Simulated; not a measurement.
# Hg2Cr4O7, a composed functional: a self-consistent calculation at fixed positions

Program: an electronic-structure code (development build), plane waves with its own PAW datasets. The cell is a crystal's, with a point defect. It was generated, and needn't be a real material.

## Input

Lengths are in Å, energies in eV and positions fractional. Keys for the starting density, mixing and convergence are left out.

```yaml
crystal:
  lattice:
    - [-0.127324, 4.178777, 4.321055]
    - [4.276135, -0.095361, 4.289092]
    - [4.174927, 4.045606, 0.005846]
  atoms:
    - { symbol: Hg, position: [0.372781, 0.38284, 0.368849] }
    - { symbol: Hg, position: [0.628673, 0.625547, 0.625656] }
    - { symbol: Cr, position: [0.994882, 0.995936, 0.001381], spin: 3.0 }
    - { symbol: Cr, position: [0.504408, 0.000895, 0.999729], spin: 3.0 }
    - { symbol: Cr, position: [0.009891, 0.991903, 0.497701], spin: -3.0 }
    - { symbol: Cr, position: [0.010749, 0.503614, 0.991441], spin: 3.0 }
    - { symbol: O, position: [0.230349, 0.226257, 0.235844] }
    - { symbol: O, position: [0.191783, 0.776635, 0.766207] }
    - { symbol: O, position: [0.76718, 0.187158, 0.772474] }
    - { symbol: O, position: [0.817595, 0.230896, 0.226362] }
    - { symbol: O, position: [0.772362, 0.76219, 0.768539] }
    - { symbol: O, position: [0.231562, 0.822296, 0.226703] }
    - { symbol: O, position: [0.763865, 0.779125, 0.186156] }
kpoints:
  mp_grid: { grid: [4, 4, 4], shift: [0.5, 0.0, 0.5] }
magnetization:
  spin_polarized: true
scf:
  occupations: { method: fermi_dirac }
hamiltonian:
  pseudopotentials: { kind: paw }
  xc: { exchange: r2scan, correlation: pbe }
basis:
  ecutwfc: 500
```

## Result

- Free energy: -45165.0336 eV per cell, -3474.2334 eV per atom (its zero depends on the PAW datasets)
- Energy extrapolated to zero smearing: -45165.0326 eV per cell
- Valence electrons: 138
- k-points at the start of the run: 32
- Spin: collinear
- Total spin moment of the cell: about 6.0 μB

Electrons near each atom are the smooth valence density's integral over a sphere (radii in Å: Hg 1.40, Cr 1.40, O 0.95). The spheres may overlap, only waves up to 11 Å⁻¹ are summed, and the values aren't ionic charges. The spin moments are the program's own, from other spheres that don't overlap.

| Atom | Electrons | Spin moment, μB |
|---|---|---|
| Hg 1 | 18.66 | -0.01 |
| Hg 2 | 18.77 | 0.00 |
| Cr 3 | 14.17 | 2.37 |
| Cr 4 | 14.01 | 2.37 |
| Cr 5 | 14.41 | -2.28 |
| Cr 6 | 13.89 | 2.45 |
| O 7 | 5.83 | -0.02 |
| O 8 | 5.86 | 0.00 |
| O 9 | 5.84 | 0.01 |
| O 10 | 5.80 | -0.03 |
| O 11 | 5.84 | 0.00 |
| O 12 | 5.85 | -0.01 |
| O 13 | 5.84 | -0.01 |

Long-wave Fourier components of the smooth valence density, as its integral over the cell times exp(-iG·r), in electrons:

| h k l | d, Å | Re | Im |
|---|---|---|---|
| 1 0 0 | 5.019 | 7.77 | 4.51 |
| 0 1 0 | 4.970 | 7.77 | 6.81 |
| 1 1 1 | 4.820 | -7.29 | 6.26 |
| 0 0 1 | 4.811 | 6.60 | -4.87 |
| 1 1 0 | 4.302 | 5.05 | 2.26 |
| 0 1 1 | 4.284 | -5.01 | -0.26 |
| 1 0 1 | 4.155 | -6.30 | 2.67 |
| 1 -1 0 | 3.067 | 23.4 | 0.00 |
| 1 0 -1 | 3.044 | 31.5 | 2.41 |
| 1 2 1 | 3.027 | -23.2 | 1.76 |
| 2 1 1 | 3.002 | -22.8 | 1.74 |
| 0 1 -1 | 2.976 | 31.4 | 2.40 |
| 1 1 2 | 2.905 | -30.2 | 3.13 |
| 1 -1 -1 | 2.623 | -32.9 | 6.22 |

A later search on this cell and these settings reached a state 1.4 meV per atom lower, so the state above isn't the ground state.
